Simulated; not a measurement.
# BaF6Cr, r2SCAN +U: a self-consistent calculation at fixed positions

Program: an electronic-structure code (development build), plane waves with its own PAW datasets. The cell is strained, with displaced atoms. It was generated, and needn't be a real material.

## Input

Lengths are in Å, energies in eV and positions fractional. Keys for the starting density, mixing and convergence are left out.

```yaml
crystal:
  lattice:
    - [3.593901, 2.038665, 2.364496]
    - [-3.679299, 2.038292, 2.496352]
    - [-0.043022, -4.026015, 2.385127]
  atoms:
    - { symbol: Ba, position: [0.490609, 0.494601, 0.504834] }
    - { symbol: F, position: [0.263803, 0.900301, 0.255633] }
    - { symbol: F, position: [0.259112, 0.256718, 0.892564] }
    - { symbol: F, position: [0.900977, 0.261249, 0.2577] }
    - { symbol: F, position: [0.741624, 0.104385, 0.74211] }
    - { symbol: F, position: [0.111997, 0.742933, 0.74203] }
    - { symbol: F, position: [0.744704, 0.737199, 0.095073] }
    - { symbol: Cr, position: [0.003418, 0.998063, 0.993428] }
kpoints:
  mp_grid: { grid: [4, 4, 4], shift: [0.5, 0.0, 0.0] }
magnetization:
  spin_polarized: true
scf:
  occupations: { method: fermi_dirac }
hamiltonian:
  pseudopotentials: { kind: paw }
  xc: r2scan
  hubbard:
    projectors: all-electron-ortho-atomic
    sites: [{ species: Cr, l: d, u_eff: 3.06 }]
basis:
  ecutwfc: 500
```

## Result

- Free energy: -14212.7582 eV per cell, -1776.5948 eV per atom (its zero depends on the PAW datasets)
- Energy extrapolated to zero smearing: -14212.7582 eV per cell
- Valence electrons: 66
- k-points at the start of the run: 32
- Spin: collinear
- Total spin moment of the cell: about 2.0 μB

Electrons near each atom are the smooth valence density's integral over a sphere (radii in Å: Ba 1.40, F 0.96, Cr 1.40). The spheres may overlap, only waves up to 11 Å⁻¹ are summed, and the values aren't ionic charges. The spin moments are the program's own, from other spheres that don't overlap.

| Atom | Electrons | Spin moment, μB |
|---|---|---|
| Ba 1 | 7.33 | 0.00 |
| F 2 | 6.78 | -0.01 |
| F 3 | 6.80 | -0.01 |
| F 4 | 6.77 | 0.02 |
| F 5 | 6.78 | -0.01 |
| F 6 | 6.79 | 0.03 |
| F 7 | 6.78 | -0.01 |
| Cr 8 | 15.70 | 1.61 |

Eigenvalues of the Hubbard occupation matrices (spin up; spin down):

- Cr 8 3d: 0.27 0.31 0.36 0.96 0.97; 0.14 0.14 0.18 0.28 0.29

Long-wave Fourier components of the smooth valence density, as its integral over the cell times exp(-iG·r), in electrons:

| h k l | d, Å | Re | Im |
|---|---|---|---|
| 0 1 0 | 4.816 | 13.9 | -0.24 |
| 1 0 0 | 4.672 | 13.8 | -0.97 |
| 0 0 1 | 4.617 | 14.3 | 1.01 |
| 1 -1 0 | 3.635 | 10.9 | -0.35 |
| 1 0 -1 | 3.534 | 10.9 | 0.20 |
| 0 1 -1 | 3.532 | 11.1 | 0.15 |
| 0 1 1 | 3.164 | 14.3 | 0.96 |
| 1 1 0 | 3.129 | 14.3 | -0.37 |
| 1 0 1 | 3.080 | 14.4 | 0.30 |
| 1 -1 -1 | 2.889 | 15.0 | -1.31 |
| 1 -1 1 | 2.824 | 14.7 | -0.11 |
| 1 1 -1 | 2.811 | 14.9 | -1.36 |
| 1 1 1 | 2.414 | -19.0 | 0.37 |
| 0 2 0 | 2.408 | -6.45 | 0.14 |

This state isn't known to be the ground state.
